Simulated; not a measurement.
# Tl3Tb3Gd2, r2SCAN: a self-consistent calculation at fixed positions

Program: an electronic-structure code (development build), plane waves with its own PAW datasets. The cell is a crystal's, with a point defect. It was generated, and needn't be a real material.

## Input

Lengths are in Å, energies in eV and positions fractional. Keys for the starting density, mixing and convergence are left out.

```yaml
crystal:
  lattice:
    - [3.976938, 7.148332, -0.167522]
    - [-3.959031, 7.137993, -0.115925]
    - [-0.025294, -0.080223, 3.980056]
  atoms:
    - { symbol: Tl, position: [0.239959, 0.763457, 0.963303] }
    - { symbol: Tl, position: [0.735053, 0.014973, 0.967225] }
    - { symbol: Tl, position: [0.987536, 0.24955, 0.016372] }
    - { symbol: Tb, position: [0.997868, 0.996977, 0.508526] }
    - { symbol: Tb, position: [0.333452, 0.342965, 0.987008] }
    - { symbol: Tb, position: [0.669062, 0.663317, 0.986512] }
    - { symbol: Gd, position: [0.616675, 0.393544, 0.540921] }
    - { symbol: Gd, position: [0.409529, 0.010094, 0.461715] }
kpoints:
  mp_grid: { grid: [3, 3, 5], shift: [0.0, 0.5, 0.5] }
magnetization:
  spin_polarized: false
scf:
  occupations: { method: fermi_dirac }
  lower_state_search: standard
hamiltonian:
  pseudopotentials: { kind: paw }
  xc: r2scan
basis:
  ecutwfc: 500
```

## Result

- Free energy: -82904.5529 eV per cell, -10363.0691 eV per atom (its zero depends on the PAW datasets)
- Energy extrapolated to zero smearing: -82904.2580 eV per cell
- Valence electrons: 132
- k-points at the start of the run: 23
- Spin: not polarised

Electrons near each atom are the smooth valence density's integral over a sphere (radii in Å: Tl 1.40, Tb 1.40, Gd 1.40). The spheres may overlap, only waves up to 11 Å⁻¹ are summed, and the values aren't ionic charges.

| Atom | Electrons |
|---|---|
| Tl 1 | 11.59 |
| Tl 2 | 11.58 |
| Tl 3 | 11.57 |
| Tb 4 | 17.19 |
| Tb 5 | 16.91 |
| Tb 6 | 16.93 |
| Gd 7 | 16.01 |
| Gd 8 | 15.96 |

Long-wave Fourier components of the smooth valence density, as its integral over the cell times exp(-iG·r), in electrons:

| h k l | d, Å | Re | Im |
|---|---|---|---|
| 1 1 0 | 7.139 | 15.5 | -7.99 |
| 1 0 0 | 6.942 | -14.1 | 3.35 |
| 0 1 0 | 6.930 | 14.6 | -11.3 |
| 2 1 0 | 4.085 | 32.2 | 1.53 |
| 1 2 0 | 4.078 | 12.2 | 3.87 |
| 0 0 1 | 3.977 | 15.2 | 6.24 |
| 1 -1 0 | 3.968 | 22.2 | -3.69 |
| 2 2 0 | 3.569 | 8.69 | 8.62 |
| 1 1 -1 | 3.535 | -14.1 | -1.08 |
| 1 0 -1 | 3.498 | 3.66 | 0.18 |
| 2 0 0 | 3.471 | -1.81 | -1.74 |
| 0 2 0 | 3.465 | 8.18 | 10.7 |
| 0 1 -1 | 3.462 | -19.4 | 10.6 |
| 0 1 1 | 3.437 | -21.1 | 3.00 |

This state isn't known to be the ground state.
